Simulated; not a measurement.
# Ba, PBE: a self-consistent calculation at fixed positions

Program: an electronic-structure code (development build), plane waves with its own PAW datasets. The cell matches entry 1526650 of the Crystallography Open Database, at 1.159 times its volume per atom.

## Input

Lengths are in Å, energies in eV and positions fractional. Keys for the starting density, mixing and convergence are left out.

```yaml
crystal:
  lattice:
    - [-2.498624, 2.498624, 2.498624]
    - [2.498624, -2.498624, 2.498624]
    - [2.498624, 2.498624, -2.498624]
  atoms:
    - { symbol: Ba, position: [0.0, 0.0, 0.0] }
kpoints:
  mp_grid: { grid: [5, 5, 5], shift: [0.5, 0.5, 0.5] }
magnetization:
  spin_polarized: false
scf:
  occupations: { method: fermi_dirac }
  lower_state_search: "off"
hamiltonian:
  pseudopotentials: { kind: paw }
  xc: pbe
basis:
  ecutwfc: 420
```

## Result

- Free energy: -5949.5559 eV per cell, -5949.5559 eV per atom (its zero depends on the PAW datasets)
- Energy extrapolated to zero smearing: -5949.5327 eV per cell
- Valence electrons: 10
- k-points at the start of the run: 10
- Spin: not polarised

Electrons near each atom are the smooth valence density's integral over a sphere (radii in Å: Ba 1.40). The spheres may overlap, only waves up to 11 Å⁻¹ are summed, and the values aren't ionic charges.

| Atom | Electrons |
|---|---|
| Ba 1 | 7.32 |

Long-wave Fourier components of the smooth valence density, as its integral over the cell times exp(-iG·r), in electrons:

| h k l | d, Å | Re | Im |
|---|---|---|---|
| 0 1 -1 | 3.534 | 4.35 | 0.00 |
| 1 0 0 | 3.534 | 4.35 | 0.00 |
| 0 0 1 | 3.534 | 4.35 | 0.00 |
| 0 1 0 | 3.534 | 4.35 | 0.00 |
| 1 0 -1 | 3.534 | 4.35 | 0.00 |
| 1 -1 0 | 3.534 | 4.35 | 0.00 |
| 1 1 -1 | 2.499 | 2.36 | 0.00 |
| 1 -1 1 | 2.499 | 2.36 | 0.00 |
| 1 -1 -1 | 2.499 | 2.36 | 0.00 |
| 1 1 0 | 2.040 | 1.09 | 0.00 |
| 1 0 1 | 2.040 | 1.09 | 0.00 |
| 1 1 -2 | 2.040 | 1.09 | 0.00 |
| 1 -2 1 | 2.040 | 1.09 | 0.00 |
| 0 1 1 | 2.040 | 1.09 | 0.00 |

This state isn't known to be the ground state.
